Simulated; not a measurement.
# H2Cr, PBE: a self-consistent calculation at fixed positions

Program: an electronic-structure code (development build), plane waves with its own PAW datasets. The cell is strained, with displaced atoms. It was generated, and needn't be a real material.

## Input

Lengths are in Å, energies in eV and positions fractional. Keys for the starting density, mixing and convergence are left out.

```yaml
crystal:
  lattice:
    - [0.004484, 1.979457, 1.959025]
    - [1.929399, 0.026677, 1.936832]
    - [1.929918, 1.957783, 0.026158]
  atoms:
    - { symbol: H, position: [0.303599, 0.200996, 0.293297] }
    - { symbol: H, position: [0.735634, 0.750015, 0.80706] }
    - { symbol: Cr, position: [0.966231, 0.032452, 0.006029] }
kpoints:
  mp_grid: { grid: [8, 8, 8], shift: [0.0, 0.5, 0.5] }
magnetization:
  spin_polarized: false
scf:
  occupations: { method: cold, width: 0.033 }
  lower_state_search: "off"
hamiltonian:
  pseudopotentials: { kind: paw }
  xc: pbe
basis:
  ecutwfc: 420
```

## Result

- Free energy: -3408.6569 eV per cell, -1136.2190 eV per atom (its zero depends on the PAW datasets)
- Energy extrapolated to zero smearing: -3408.6569 eV per cell
- Valence electrons: 16
- k-points at the start of the run: 256
- Spin: not polarised

Electrons near each atom are the smooth valence density's integral over a sphere (radii in Å: H 0.66, Cr 1.40). The spheres may overlap, only waves up to 11 Å⁻¹ are summed, and the values aren't ionic charges.

| Atom | Electrons |
|---|---|
| H 1 | 0.89 |
| H 2 | 0.87 |
| Cr 3 | 14.70 |

Long-wave Fourier components of the smooth valence density, as the integral over the cell of the density times exp(-iG·r), in electrons:

| h k l | d, Å | Re | Im |
|---|---|---|---|
| 1 1 1 | 2.261 | 7.51 | -0.21 |
| 1 0 0 | 2.254 | 7.06 | 1.61 |
| 0 0 1 | 2.221 | 7.38 | -0.28 |
| 0 1 0 | 2.220 | 7.35 | -1.48 |
| 1 0 1 | 1.955 | 5.57 | 1.51 |
| 1 1 0 | 1.934 | 5.49 | 0.03 |
| 0 1 1 | 1.927 | 5.31 | -1.38 |
| 2 1 1 | 1.392 | 4.28 | 0.50 |
| 1 1 2 | 1.374 | 4.19 | -0.54 |
| 1 -1 0 | 1.371 | 3.89 | 1.39 |
| 1 2 1 | 1.367 | 4.13 | -0.93 |
| 1 0 -1 | 1.364 | 4.07 | 1.01 |
| 0 1 -1 | 1.358 | 4.09 | -0.39 |
| 2 1 2 | 1.185 | 2.67 | 0.43 |

This state isn't known to be the ground state. Spin polarisation was switched off, and a magnetic state may lie much lower.
